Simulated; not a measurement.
# Mg4Cu2Ce2, a composed functional: a self-consistent calculation at fixed positions

Program: an electronic-structure code (development build), plane waves with its own PAW datasets. The cell is disordered. It was generated, and needn't be a real material.

## Input

Lengths are in Å, energies in eV and positions fractional. Keys for the starting density, mixing and convergence are left out.

```yaml
crystal:
  lattice:
    - [5.796461, -0.632332, -1.215588]
    - [-1.415369, 5.445162, 1.338271]
    - [-0.678958, 0.140975, 6.74477]
  atoms:
    - { symbol: Mg, position: [0.007796, 0.91609, 0.573163] }
    - { symbol: Mg, position: [0.874933, 0.940838, 0.130221] }
    - { symbol: Mg, position: [0.692089, 0.462455, 0.021824] }
    - { symbol: Mg, position: [0.495774, 0.721209, 0.64348] }
    - { symbol: Cu, position: [0.413911, 0.955709, 0.898516] }
    - { symbol: Cu, position: [0.449576, 0.04634, 0.272661] }
    - { symbol: Ce, position: [0.24507, 0.477231, 0.234003] }
    - { symbol: Ce, position: [0.810148, 0.315356, 0.642599] }
kpoints:
  mp_grid: { grid: [4, 4, 3], shift: [0.0, 0.5, 0.5] }
magnetization:
  spin_polarized: false
scf:
  occupations: { method: cold, width: 0.0119 }
  lower_state_search: "off"
hamiltonian:
  pseudopotentials: { kind: paw }
  xc: { exchange: b88, correlation: pbe }
basis:
  ecutwfc: 420
```

## Result

- Free energy: -34170.6552 eV per cell, -4271.3319 eV per atom (its zero depends on the PAW datasets)
- Energy extrapolated to zero smearing: -34170.6549 eV per cell
- Valence electrons: 102
- k-points at the start of the run: 24
- Spin: not polarised

Electrons near each atom are the smooth valence density's integral over a sphere (radii in Å: Mg 1.40, Cu 1.40, Ce 1.40). The spheres may overlap, only waves up to 11 Å⁻¹ are summed, and the values aren't ionic charges.

| Atom | Electrons |
|---|---|
| Mg 1 | 8.93 |
| Mg 2 | 8.90 |
| Mg 3 | 8.98 |
| Mg 4 | 9.00 |
| Cu 5 | 18.35 |
| Cu 6 | 18.38 |
| Ce 7 | 9.33 |
| Ce 8 | 9.32 |

Long-wave Fourier components of the smooth valence density, as its integral over the cell times exp(-iG·r), in electrons:

| h k l | d, Å | Re | Im |
|---|---|---|---|
| 0 0 1 | 6.358 | 8.26 | -5.78 |
| 1 0 0 | 5.359 | -24.9 | -1.29 |
| 0 1 0 | 5.250 | 27.1 | 4.79 |
| 1 0 -1 | 4.636 | -4.72 | -1.59 |
| 1 -1 0 | 4.581 | -19.8 | -7.90 |
| 1 -1 -1 | 4.535 | -4.74 | -3.82 |
| 0 1 1 | 4.460 | -5.96 | -3.90 |
| 0 1 -1 | 3.733 | 12.9 | 3.65 |
| 1 0 1 | 3.712 | -16.5 | 3.45 |
| 1 1 0 | 3.252 | -7.56 | -13.2 |
| 1 -1 1 | 3.225 | -11.2 | -9.76 |
| 0 0 2 | 3.179 | -6.71 | -9.33 |
| 1 -1 -2 | 3.177 | 0.18 | 16.5 |
| 1 0 -2 | 3.047 | -5.69 | 32.4 |

This state isn't known to be the ground state.
